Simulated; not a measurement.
# F6Cu2Rb2, LDA: a self-consistent calculation at fixed positions

Program: an electronic-structure code (development build), plane waves with its own PAW datasets. The cell is a known structure type with other elements put in, at an estimated volume. It was generated, and needn't be a real material.

## Input

Lengths are in Å, energies in eV and positions fractional. Keys for the starting density, mixing and convergence are left out.

```yaml
crystal:
  lattice:
    - [-3.157344, 3.157344, 4.145565]
    - [3.157344, -3.157344, 4.145565]
    - [3.157344, 3.157344, -4.145565]
  atoms:
    - { symbol: F, position: [0.73, 0.23, 0.96] }
    - { symbol: F, position: [0.23, 0.27, 0.5] }
    - { symbol: F, position: [0.27, 0.77, 0.04] }
    - { symbol: F, position: [0.77, 0.73, 0.5] }
    - { symbol: Cu, position: [0.5, 0.0, 0.5] }
    - { symbol: Cu, position: [0.0, 0.5, 0.5] }
    - { symbol: Rb, position: [0.25, 0.25, 0.0] }
    - { symbol: Rb, position: [0.75, 0.75, 0.0] }
    - { symbol: F, position: [0.75, 0.25, 0.5] }
    - { symbol: F, position: [0.25, 0.75, 0.5] }
kpoints:
  mp_grid: { grid: [4, 4, 4], shift: [0.5, 0.5, 0.5] }
magnetization:
  spin_polarized: false
scf:
  occupations: { method: cold, width: 0.0118 }
  lower_state_search: "off"
hamiltonian:
  pseudopotentials: { kind: paw }
  xc: lda
basis:
  ecutwfc: 420
```

## Result

- Free energy: -24217.9829 eV per cell, -2421.7983 eV per atom (its zero depends on the PAW datasets)
- Energy extrapolated to zero smearing: -24217.9829 eV per cell
- Valence electrons: 98
- k-points at the start of the run: 11
- Spin: not polarised

Electrons near each atom are the smooth valence density's integral over a sphere (radii in Å: F 0.96, Cu 1.40, Rb 1.40). The spheres may overlap, only waves up to 11 Å⁻¹ are summed, and the values aren't ionic charges.

| Atom | Electrons |
|---|---|
| F 1 | 6.60 |
| F 2 | 6.60 |
| F 3 | 6.60 |
| F 4 | 6.60 |
| Cu 5 | 18.24 |
| Cu 6 | 18.24 |
| Rb 7 | 7.41 |
| Rb 8 | 7.41 |
| F 9 | 6.63 |
| F 10 | 6.63 |

Long-wave Fourier components of the smooth valence density, as its integral over the cell times exp(-iG·r), in electrons:

| h k l | d, Å | Re | Im |
|---|---|---|---|
| 0 0 1 | 4.465 | -33.7 | 0.00 |
| 1 -1 0 | 4.465 | -33.7 | 0.00 |
| 1 1 -1 | 4.146 | 33.1 | 0.00 |
| 1 -1 1 | 3.157 | 27.6 | 0.00 |
| 1 -1 -1 | 3.157 | 27.6 | 0.00 |
| 0 2 -1 | 3.038 | -26.7 | 0.00 |
| 1 1 0 | 3.038 | -26.7 | 0.00 |
| 1 1 -2 | 3.038 | -26.7 | 0.00 |
| 2 0 -1 | 3.038 | -26.7 | 0.00 |
| 0 1 1 | 2.673 | 5.03 | 0.00 |
| 0 1 -2 | 2.673 | -5.03 | 0.00 |
| 1 0 1 | 2.673 | -5.03 | 0.00 |
| 1 0 -2 | 2.673 | 5.03 | 0.00 |
| 1 -2 0 | 2.673 | -5.03 | 0.00 |

This state isn't known to be the ground state.
